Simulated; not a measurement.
# YbMoH, a composed functional: a self-consistent calculation at fixed positions

Program: an electronic-structure code (development build), plane waves with its own PAW datasets. The cell is disordered. It was generated, and needn't be a real material.

## Input

Lengths are in Å, energies in eV and positions fractional. Keys for the starting density, mixing and convergence are left out.

```yaml
crystal:
  lattice:
    - [4.121833, 0.312929, -0.013278]
    - [-0.306644, 3.978762, -0.112415]
    - [0.054635, -0.262872, 3.320706]
  atoms:
    - { symbol: Yb, position: [0.143039, 0.723455, 0.699561] }
    - { symbol: Mo, position: [0.641514, 0.247594, 0.966721] }
    - { symbol: H, position: [0.670671, 0.797316, 0.211762] }
kpoints:
  mp_grid: { grid: [4, 5, 5], shift: [0.0, 0.0, 0.0] }
magnetization:
  spin_polarized: false
scf:
  occupations: { method: cold, width: 0.0208 }
  lower_state_search: "off"
hamiltonian:
  pseudopotentials: { kind: paw }
  xc: { exchange: { b88: 0.56, rpw86: 0.44 }, correlation: lyp }
basis:
  ecutwfc: 420
```

## Result

- Free energy: -18828.4511 eV per cell, -6276.1504 eV per atom (its zero depends on the PAW datasets)
- Energy extrapolated to zero smearing: -18828.4511 eV per cell
- Valence electrons: 39
- k-points at the start of the run: 51
- Spin: not polarised

Electrons near each atom are the smooth valence density's integral over a sphere (radii in Å: Yb 1.40, Mo 1.40, H 0.66). The spheres may overlap, only waves up to 11 Å⁻¹ are summed, and the values aren't ionic charges.

| Atom | Electrons |
|---|---|
| Yb 1 | 22.12 |
| Mo 2 | 12.41 |
| H 3 | 0.63 |

Long-wave Fourier components of the smooth valence density, as its integral over the cell times exp(-iG·r), in electrons:

| h k l | d, Å | Re | Im |
|---|---|---|---|
| 1 0 0 | 4.134 | 5.22 | -6.49 |
| 0 1 0 | 3.969 | -2.77 | 9.51 |
| 0 0 1 | 3.312 | 3.10 | 17.6 |
| 1 -1 0 | 2.863 | -19.2 | -11.7 |
| 1 1 0 | 2.862 | 15.6 | 16.4 |
| 0 1 -1 | 2.690 | 13.3 | -8.66 |
| 1 0 1 | 2.594 | 3.64 | 17.0 |
| 1 0 -1 | 2.576 | -17.5 | 0.39 |
| 0 1 1 | 2.418 | -10.7 | -12.4 |
| 1 -1 1 | 2.261 | 6.86 | -13.5 |
| 1 1 -1 | 2.248 | 11.3 | -9.60 |
| 1 1 1 | 2.091 | -8.71 | 9.22 |
| 1 -1 -1 | 2.082 | -6.82 | 10.6 |
| 2 0 0 | 2.067 | -3.95 | -16.8 |

This state isn't known to be the ground state.
